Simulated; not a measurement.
# Re2Na4F8, r2SCAN: a self-consistent calculation at fixed positions

Program: an electronic-structure code (development build), plane waves with its own PAW datasets. The cell is a known structure type with other elements put in, at an estimated volume. It was generated, and needn't be a real material.

## Input

Lengths are in Å, energies in eV and positions fractional. Keys for the starting density, mixing and convergence are left out.

```yaml
crystal:
  lattice:
    - [3.357069, 0.0, 0.0]
    - [0.0, 9.574865, 0.0]
    - [-0.282433, 0.0, 5.673315]
  atoms:
    - { symbol: Re, position: [0.0, 0.0, 0.0] }
    - { symbol: Re, position: [0.0, 0.5, 0.5] }
    - { symbol: Na, position: [0.5128, 0.1826, 0.4272] }
    - { symbol: Na, position: [0.4872, 0.6826, 0.0728] }
    - { symbol: Na, position: [0.4872, 0.8174, 0.5728] }
    - { symbol: Na, position: [0.5128, 0.3174, 0.9272] }
    - { symbol: F, position: [0.5627, 0.4507, 0.2619] }
    - { symbol: F, position: [0.4373, 0.9507, 0.2381] }
    - { symbol: F, position: [0.4373, 0.5493, 0.7381] }
    - { symbol: F, position: [0.5627, 0.0493, 0.7619] }
    - { symbol: F, position: [0.0061, 0.1922, 0.1367] }
    - { symbol: F, position: [0.9939, 0.6922, 0.3633] }
    - { symbol: F, position: [0.9939, 0.8078, 0.8633] }
    - { symbol: F, position: [0.0061, 0.3078, 0.6367] }
kpoints:
  mp_grid: { grid: [5, 2, 3], shift: [0.0, 0.5, 0.5] }
magnetization:
  spin_polarized: false
scf:
  occupations: { method: methfessel_paxton, width: 0.1168 }
  lower_state_search: "off"
hamiltonian:
  pseudopotentials: { kind: paw }
  xc: r2scan
basis:
  ecutwfc: 500
```

## Result

- Free energy: -34196.0856 eV per cell, -2442.5775 eV per atom (its zero depends on the PAW datasets)
- Energy extrapolated to zero smearing: -34196.0853 eV per cell
- Valence electrons: 122
- k-points at the start of the run: 8
- Spin: not polarised

Electrons near each atom are the smooth valence density's integral over a sphere (radii in Å: Re 1.40, Na 1.40, F 0.96). The spheres may overlap, only waves up to 11 Å⁻¹ are summed, and the values aren't ionic charges.

| Atom | Electrons |
|---|---|
| Re 1 | 13.88 |
| Re 2 | 13.88 |
| Na 3 | 8.34 |
| Na 4 | 8.34 |
| Na 5 | 8.34 |
| Na 6 | 8.34 |
| F 7 | 6.77 |
| F 8 | 6.77 |
| F 9 | 6.77 |
| F 10 | 6.77 |
| F 11 | 6.79 |
| F 12 | 6.79 |
| F 13 | 6.79 |
| F 14 | 6.79 |

Long-wave Fourier components of the smooth valence density, as its integral over the cell times exp(-iG·r), in electrons:

| h k l | d, Å | Re | Im |
|---|---|---|---|
| 0 1 1 | 4.881 | 19.7 | 0.00 |
| 0 1 -1 | 4.881 | 19.7 | 0.00 |
| 0 2 0 | 4.787 | 4.29 | 0.00 |
| 0 2 1 | 3.659 | -7.57 | 0.00 |
| 0 2 -1 | 3.659 | 7.57 | 0.00 |
| 1 0 0 | 3.353 | -7.37 | 0.00 |
| 1 1 0 | 3.164 | 3.75 | 0.00 |
| 1 -1 0 | 3.164 | -3.75 | 0.00 |
| 0 0 2 | 2.837 | 7.11 | 0.00 |
| 1 1 -1 | 2.821 | 36.1 | 0.00 |
| 1 -1 -1 | 2.821 | 36.1 | 0.00 |
| 0 3 1 | 2.782 | 26.0 | 0.00 |
| 0 3 -1 | 2.782 | 26.0 | 0.00 |
| 1 2 0 | 2.746 | 0.70 | 0.00 |

This state isn't known to be the ground state.
